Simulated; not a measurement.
# Rh4V4, r2SCAN with spin-orbit coupling: a self-consistent calculation at fixed positions

Program: an electronic-structure code (development build), plane waves with its own PAW datasets. The cell is strained, with displaced atoms. It was generated, and needn't be a real material.

## Input

Lengths are in Å, energies in eV and positions fractional. Keys for the starting density, mixing and convergence are left out.

```yaml
crystal:
  lattice:
    - [2.580543, -0.050954, -3.517339]
    - [0.02748, 5.436888, 0.098939]
    - [2.757019, 0.078434, 3.652285]
  atoms:
    - { symbol: Rh, position: [0.995283, 0.026416, 0.983329] }
    - { symbol: Rh, position: [0.978355, 0.512778, 0.973121] }
    - { symbol: Rh, position: [0.494375, 0.985089, 0.481755] }
    - { symbol: Rh, position: [0.520794, 0.513915, 0.499655] }
    - { symbol: V, position: [0.00081, 0.244576, 0.486315] }
    - { symbol: V, position: [0.01451, 0.743489, 0.533106] }
    - { symbol: V, position: [0.497317, 0.234103, 0.001341] }
    - { symbol: V, position: [0.571759, 0.778758, 0.998069] }
kpoints:
  mp_grid: { grid: [4, 4, 4], shift: [0.5, 0.5, 0.0] }
magnetization:
  noncollinear: true
  spin_orbit: true
scf:
  occupations: { method: cold, width: 0.0105 }
hamiltonian:
  pseudopotentials: { kind: paw_fr }
  xc: r2scan
basis:
  ecutwfc: 500
```

## Result

- Free energy: -37300.0072 eV per cell, -4662.5009 eV per atom (its zero depends on the PAW datasets)
- Energy extrapolated to zero smearing: -37300.0072 eV per cell
- Valence electrons: 120
- k-points at the start of the run: 32
- Spin: spinor wavefunctions, with every site's spin moment under 0.01 μB

Electrons near each atom are the smooth valence density's integral over a sphere (radii in Å: Rh 1.40, V 1.40). The spheres may overlap, only waves up to 11 Å⁻¹ are summed, and the values aren't ionic charges.

| Atom | Electrons |
|---|---|
| Rh 1 | 16.84 |
| Rh 2 | 16.74 |
| Rh 3 | 16.75 |
| Rh 4 | 16.69 |
| V 5 | 12.52 |
| V 6 | 12.68 |
| V 7 | 12.61 |
| V 8 | 12.80 |

Long-wave Fourier components of the smooth valence density, as the integral over the cell of the density times exp(-iG·r), in electrons:

| h k l | d, Å | Re | Im |
|---|---|---|---|
| 0 1 0 | 5.434 | 2.87 | 1.28 |
| 0 0 1 | 4.382 | 0.07 | 3.40 |
| 1 0 0 | 4.178 | 0.94 | 6.75 |
| 1 0 -1 | 3.580 | 12.2 | -0.18 |
| 0 1 1 | 3.461 | 0.02 | -5.31 |
| 0 1 -1 | 3.363 | 5.29 | -0.88 |
| 1 -1 0 | 3.335 | 0.86 | -0.29 |
| 1 1 0 | 3.290 | -5.87 | -4.53 |
| 1 -1 -1 | 3.040 | -0.20 | -1.17 |
| 1 1 -1 | 2.941 | -4.22 | 2.81 |
| 0 2 0 | 2.717 | 8.12 | -4.64 |
| 1 0 1 | 2.666 | 8.51 | 9.22 |
| 1 1 1 | 2.402 | -7.14 | 3.15 |
| 1 -1 1 | 2.385 | 3.92 | -0.43 |

A later search on this cell and these settings reached a state 2.8 meV per atom lower, so the state above isn't the ground state.
